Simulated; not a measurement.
# Ge2F8O4Ga2, RPBE: a self-consistent calculation at fixed positions

Program: an electronic-structure code (development build), plane waves with its own PAW datasets. The cell is a known structure type with other elements put in, at an estimated volume. It was generated, and needn't be a real material.

## Input

Lengths are in Å, energies in eV and positions fractional. Keys for the starting density, mixing and convergence are left out.

```yaml
crystal:
  lattice:
    - [2.774183, 4.343641, 0.0]
    - [2.774183, -4.343641, 0.0]
    - [1.336963, 0.0, -9.500989]
  atoms:
    - { symbol: Ge, position: [0.92648, 0.07352, 0.75] }
    - { symbol: Ge, position: [0.07352, 0.92648, 0.25] }
    - { symbol: F, position: [0.3201, 0.2103, 0.9374] }
    - { symbol: F, position: [0.2103, 0.3201, 0.4374] }
    - { symbol: O, position: [0.7258, 0.1248, 0.6763] }
    - { symbol: O, position: [0.1248, 0.7258, 0.1763] }
    - { symbol: F, position: [0.5768, 0.6928, 0.9422] }
    - { symbol: F, position: [0.6928, 0.5768, 0.4422] }
    - { symbol: F, position: [0.5215, 0.3769, 0.131] }
    - { symbol: F, position: [0.3769, 0.5215, 0.631] }
    - { symbol: F, position: [0.8051, 0.4045, 0.932] }
    - { symbol: F, position: [0.4045, 0.8051, 0.432] }
    - { symbol: Ga, position: [0.5559, 0.4209, 0.9848] }
    - { symbol: Ga, position: [0.4209, 0.5559, 0.4848] }
    - { symbol: O, position: [0.0379, 0.8867, 0.701] }
    - { symbol: O, position: [0.8867, 0.0379, 0.201] }
kpoints:
  mp_grid: { grid: [4, 4, 2], shift: [0.0, 0.0, 0.5] }
magnetization:
  spin_polarized: false
scf:
  occupations: { method: fermi_dirac }
  lower_state_search: "off"
hamiltonian:
  pseudopotentials: { kind: paw }
  xc: rpbe
basis:
  ecutwfc: 420
```

## Result

- Free energy: -24882.7196 eV per cell, -1555.1700 eV per atom (its zero depends on the PAW datasets)
- Energy extrapolated to zero smearing: -24882.4985 eV per cell
- Valence electrons: 134
- k-points at the start of the run: 10
- Spin: not polarised

Electrons near each atom are the smooth valence density's integral over a sphere (radii in Å: Ge 1.40, F 0.96, O 0.95, Ga 1.40). The spheres may overlap, only waves up to 11 Å⁻¹ are summed, and the values aren't ionic charges.

| Atom | Electrons |
|---|---|
| Ge 1 | 16.82 |
| Ge 2 | 16.82 |
| F 3 | 7.21 |
| F 4 | 7.21 |
| O 5 | 6.00 |
| O 6 | 6.00 |
| F 7 | 7.19 |
| F 8 | 7.19 |
| F 9 | 7.18 |
| F 10 | 7.18 |
| F 11 | 7.19 |
| F 12 | 7.19 |
| Ga 13 | 23.18 |
| Ga 14 | 23.18 |
| O 15 | 5.98 |
| O 16 | 5.98 |

Long-wave Fourier components of the smooth valence density, as its integral over the cell times exp(-iG·r), in electrons:

| h k l | d, Å | Re | Im |
|---|---|---|---|
| 0 0 2 | 4.750 | 8.96 | 3.54 |
| 0 1 0 | 4.644 | -9.84 | -1.84 |
| 1 0 0 | 4.644 | -9.84 | -1.84 |
| 0 1 1 | 4.380 | 13.9 | -14.1 |
| 1 0 1 | 4.380 | -13.9 | 14.1 |
| 1 -1 0 | 4.344 | 41.1 | 0.00 |
| 0 1 -1 | 3.991 | -12.4 | -16.8 |
| 1 0 -1 | 3.991 | 12.4 | 16.8 |
| 1 -1 1 | 3.950 | -17.0 | -27.9 |
| 1 -1 -1 | 3.950 | 17.0 | -27.9 |
| 0 1 2 | 3.535 | -51.6 | -12.0 |
| 1 0 2 | 3.535 | -51.6 | -12.0 |
| 1 -1 2 | 3.206 | 6.25 | 3.01 |
| 1 -1 -2 | 3.206 | 6.25 | -3.01 |

This state isn't known to be the ground state.
